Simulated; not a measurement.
# Ru3Na, r2SCAN: a self-consistent calculation at fixed positions

Program: an electronic-structure code (development build), plane waves with its own PAW datasets. The cell is a known structure type with other elements put in, then strained and with its atoms displaced. It was generated, and needn't be a real material.

## Input

Lengths are in Å, energies in eV and positions fractional. Keys for the starting density, mixing and convergence are left out.

```yaml
crystal:
  lattice:
    - [4.002594, -0.019257, 0.01699]
    - [-0.019257, 4.048452, -0.055024]
    - [0.01699, -0.055024, 4.048774]
  atoms:
    - { symbol: Ru, position: [0.016408, 0.490158, 0.495506] }
    - { symbol: Ru, position: [0.493493, 0.017123, 0.504462] }
    - { symbol: Ru, position: [0.506251, 0.4875, 0.983559] }
    - { symbol: Na, position: [0.016033, 0.00224, 0.998424] }
kpoints:
  mp_grid: { grid: [5, 5, 5], shift: [0.0, 0.5, 0.0] }
magnetization:
  spin_polarized: false
scf:
  occupations: { method: methfessel_paxton, width: 0.0216 }
  lower_state_search: "off"
hamiltonian:
  pseudopotentials: { kind: paw }
  xc: r2scan
basis:
  ecutwfc: 500
```

## Result

- Free energy: -19156.2972 eV per cell, -4789.0743 eV per atom (its zero depends on the PAW datasets)
- Energy extrapolated to zero smearing: -19156.2973 eV per cell
- Valence electrons: 57
- k-points at the start of the run: 63
- Spin: not polarised

Electrons near each atom are the smooth valence density's integral over a sphere (radii in Å: Ru 1.40, Na 1.40). The spheres may overlap, only waves up to 11 Å⁻¹ are summed, and the values aren't ionic charges.

| Atom | Electrons |
|---|---|
| Ru 1 | 14.92 |
| Ru 2 | 14.93 |
| Ru 3 | 14.92 |
| Na 4 | 8.77 |

Long-wave Fourier components of the smooth valence density, as its integral over the cell times exp(-iG·r), in electrons:

| h k l | d, Å | Re | Im |
|---|---|---|---|
| 0 0 1 | 4.048 | -4.52 | 1.32 |
| 0 1 0 | 4.047 | -4.48 | -3.08 |
| 1 0 0 | 4.002 | -4.50 | -2.00 |
| 0 1 -1 | 2.901 | -2.70 | 1.16 |
| 1 -1 0 | 2.859 | -2.51 | -1.51 |
| 1 0 1 | 2.858 | -2.63 | -0.37 |
| 1 0 -1 | 2.834 | -2.48 | 2.43 |
| 1 1 0 | 2.833 | -2.60 | 0.63 |
| 0 1 1 | 2.824 | -2.39 | 0.39 |
| 1 -1 1 | 2.363 | 27.9 | -0.70 |
| 1 1 -1 | 2.335 | 27.6 | -1.95 |
| 1 -1 -1 | 2.308 | 26.8 | -2.24 |
| 1 1 1 | 2.307 | 27.1 | -0.34 |
| 0 0 2 | 2.024 | 22.8 | 1.35 |

This state isn't known to be the ground state.
